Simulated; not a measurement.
# Se, PBE: a self-consistent calculation at fixed positions

Program: an electronic-structure code (development build), plane waves with its own PAW datasets. The system is an isolated atom, molecule or cluster in a periodic box.

## Input

Lengths are in Å, energies in eV and positions fractional. Keys for the starting density, mixing and convergence are left out.

```yaml
crystal:
  lattice:
    - [5.867724, 0.0, 0.0]
    - [0.0, 7.722468, 0.0]
    - [0.0, 0.0, 7.101748]
  atoms:
    - { symbol: Se, position: [0.644119, 0.683208, 0.952356] }
kpoints:
  mp_grid: { grid: [1, 1, 1], shift: [0.0, 0.0, 0.0] }
magnetization:
  spin_polarized: false
scf:
  occupations: { method: fermi_dirac }
  lower_state_search: "off"
hamiltonian:
  pseudopotentials: { kind: paw }
  xc: pbe
basis:
  ecutwfc: 420
```

## Result

- Free energy: -5465.8899 eV per cell, -5465.8899 eV per atom (its zero depends on the PAW datasets)
- Energy extrapolated to zero smearing: -5465.6992 eV per cell
- Valence electrons: 16
- k-points at the start of the run: 1
- Spin: not polarised

Electrons near each atom are the smooth valence density's integral over a sphere (radii in Å: Se 1.40). The spheres may overlap, only waves up to 11 Å⁻¹ are summed, and the values aren't ionic charges.

| Atom | Electrons |
|---|---|
| Se 1 | 14.46 |

Long-wave Fourier components of the smooth valence density, as its integral over the cell times exp(-iG·r), in electrons:

| h k l | d, Å | Re | Im |
|---|---|---|---|
| 0 1 0 | 7.723 | -6.06 | 13.6 |
| 0 0 1 | 7.102 | 14.0 | 4.33 |
| 1 0 0 | 5.868 | -8.76 | 11.2 |
| 0 1 1 | 5.227 | -9.06 | 10.3 |
| 0 1 -1 | 5.227 | -1.65 | 13.7 |
| 1 1 0 | 4.672 | -6.22 | -11.8 |
| 1 -1 0 | 4.672 | 12.9 | 3.24 |
| 1 0 1 | 4.524 | -10.8 | 7.50 |
| 1 0 -1 | 4.524 | -4.71 | 12.3 |
| 1 1 1 | 3.903 | -2.30 | -12.2 |
| 1 1 -1 | 3.903 | -8.78 | -8.78 |
| 1 -1 1 | 3.903 | 10.6 | 6.44 |
| 1 -1 -1 | 3.903 | 12.4 | -0.67 |
| 0 2 0 | 3.861 | -8.23 | -9.17 |

This state isn't known to be the ground state.
